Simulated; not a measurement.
# Ni4C2, r2SCAN: a self-consistent calculation at fixed positions

Program: an electronic-structure code (development build), plane waves with its own PAW datasets. The cell is a known structure type with other elements put in, at an estimated volume. It was generated, and needn't be a real material.

## Input

Lengths are in Å, energies in eV and positions fractional. Keys for the starting density, mixing and convergence are left out.

```yaml
crystal:
  lattice:
    - [1.775274, 3.074864, 0.0]
    - [-1.775274, 3.074864, 0.0]
    - [0.0, 0.0, 4.359382]
  atoms:
    - { symbol: Ni, position: [0.0, 0.0, 0.0] }
    - { symbol: Ni, position: [0.0, 0.0, 0.5] }
    - { symbol: C, position: [0.3333, 0.3334, 0.25] }
    - { symbol: C, position: [0.6666, 0.6667, 0.75] }
    - { symbol: Ni, position: [0.3333, 0.3334, 0.75] }
    - { symbol: Ni, position: [0.6666, 0.6667, 0.25] }
kpoints:
  mp_grid: { grid: [6, 6, 4], shift: [0.0, 0.0, 0.5] }
magnetization:
  spin_polarized: false
scf:
  occupations: { method: fermi_dirac }
  lower_state_search: "off"
hamiltonian:
  pseudopotentials: { kind: paw }
  xc: r2scan
basis:
  ecutwfc: 500
```

## Result

- Free energy: -23878.6208 eV per cell, -3979.7701 eV per atom (its zero depends on the PAW datasets)
- Energy extrapolated to zero smearing: -23878.5529 eV per cell
- Valence electrons: 80
- k-points at the start of the run: 26
- Spin: not polarised

Electrons near each atom are the smooth valence density's integral over a sphere (radii in Å: Ni 1.38, C 1.06). The spheres may overlap, only waves up to 11 Å⁻¹ are summed, and the values aren't ionic charges.

| Atom | Electrons |
|---|---|
| Ni 1 | 18.68 |
| Ni 2 | 18.68 |
| C 3 | 3.73 |
| C 4 | 3.73 |
| Ni 5 | 18.77 |
| Ni 6 | 18.77 |

Long-wave Fourier components of the smooth valence density, as its integral over the cell times exp(-iG·r), in electrons:

| h k l | d, Å | Re | Im |
|---|---|---|---|
| 0 1 0 | 3.075 | 11.5 | 0.01 |
| 1 0 0 | 3.075 | 11.5 | -0.01 |
| 1 1 0 | 3.075 | 11.5 | 0.00 |
| 0 1 1 | 2.513 | 18.3 | -0.01 |
| 0 1 -1 | 2.513 | -18.3 | 0.01 |
| 1 0 1 | 2.513 | 18.3 | 0.01 |
| 1 0 -1 | 2.513 | -18.3 | -0.01 |
| 1 1 1 | 2.513 | -18.3 | 0.00 |
| 1 1 -1 | 2.513 | 18.3 | 0.00 |
| 0 0 2 | 2.180 | -2.75 | 0.00 |
| 0 1 2 | 1.778 | 29.2 | 0.00 |
| 0 1 -2 | 1.778 | 29.2 | 0.00 |
| 1 0 2 | 1.778 | 29.2 | 0.00 |
| 1 0 -2 | 1.778 | 29.2 | 0.00 |

This state isn't known to be the ground state.
